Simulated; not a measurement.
# F4P8, r2SCAN: a self-consistent calculation at fixed positions

Program: an electronic-structure code (development build), plane waves with its own PAW datasets. The cell is a known structure type with other elements put in, then strained and with its atoms displaced. It was generated, and needn't be a real material.

## Input

Lengths are in Å, energies in eV and positions fractional. Keys for the starting density, mixing and convergence are left out.

```yaml
crystal:
  lattice:
    - [5.263866, 0.027294, -0.067326]
    - [0.027294, 5.216089, 0.004176]
    - [-0.067326, 0.004176, 5.092174]
  atoms:
    - { symbol: F, position: [0.022184, 0.00862, 0.024254] }
    - { symbol: F, position: [0.498394, 0.987238, 0.484528] }
    - { symbol: F, position: [0.516103, 0.50732, 0.997687] }
    - { symbol: F, position: [0.991216, 0.500917, 0.520606] }
    - { symbol: P, position: [0.342804, 0.353781, 0.344824] }
    - { symbol: P, position: [0.174225, 0.662059, 0.827025] }
    - { symbol: P, position: [0.847389, 0.147476, 0.643527] }
    - { symbol: P, position: [0.643718, 0.84659, 0.147344] }
    - { symbol: P, position: [0.651395, 0.639173, 0.651343] }
    - { symbol: P, position: [0.845297, 0.351969, 0.151584] }
    - { symbol: P, position: [0.163958, 0.84963, 0.341156] }
    - { symbol: P, position: [0.339733, 0.142711, 0.839125] }
kpoints:
  mp_grid: { grid: [4, 4, 4], shift: [0.0, 0.0, 0.5] }
magnetization:
  spin_polarized: false
scf:
  occupations: { method: fermi_dirac }
  lower_state_search: "off"
hamiltonian:
  pseudopotentials: { kind: paw }
  xc: r2scan
basis:
  ecutwfc: 500
```

## Result

- Free energy: -9287.9154 eV per cell, -773.9930 eV per atom (its zero depends on the PAW datasets)
- Energy extrapolated to zero smearing: -9287.8213 eV per cell
- Valence electrons: 68
- k-points at the start of the run: 32
- Spin: not polarised

Electrons near each atom are the smooth valence density's integral over a sphere (radii in Å: F 0.96, P 1.39). The spheres may overlap, only waves up to 11 Å⁻¹ are summed, and the values aren't ionic charges.

| Atom | Electrons |
|---|---|
| F 1 | 6.84 |
| F 2 | 6.85 |
| F 3 | 6.85 |
| F 4 | 6.85 |
| P 5 | 4.36 |
| P 6 | 4.48 |
| P 7 | 4.35 |
| P 8 | 4.46 |
| P 9 | 4.49 |
| P 10 | 4.40 |
| P 11 | 4.58 |
| P 12 | 4.41 |

Long-wave Fourier components of the smooth valence density, as its integral over the cell times exp(-iG·r), in electrons:

| h k l | d, Å | Re | Im |
|---|---|---|---|
| 1 0 0 | 5.262 | -0.63 | -0.63 |
| 0 1 0 | 5.216 | 0.01 | 0.70 |
| 0 0 1 | 5.091 | -0.42 | -0.48 |
| 1 1 0 | 3.724 | 0.53 | -3.54 |
| 1 0 -1 | 3.707 | -0.35 | -0.69 |
| 1 -1 0 | 3.685 | -0.21 | -0.56 |
| 0 1 1 | 3.647 | 0.06 | -2.45 |
| 0 1 -1 | 3.640 | 0.39 | 1.71 |
| 1 0 1 | 3.612 | -0.25 | -0.04 |
| 1 1 -1 | 3.030 | 18.4 | -0.75 |
| 1 -1 -1 | 3.013 | 18.4 | 0.03 |
| 1 1 1 | 2.982 | 18.0 | -1.88 |
| 1 -1 1 | 2.958 | 18.6 | -1.56 |
| 2 0 0 | 2.631 | 15.7 | -1.58 |

This state isn't known to be the ground state.
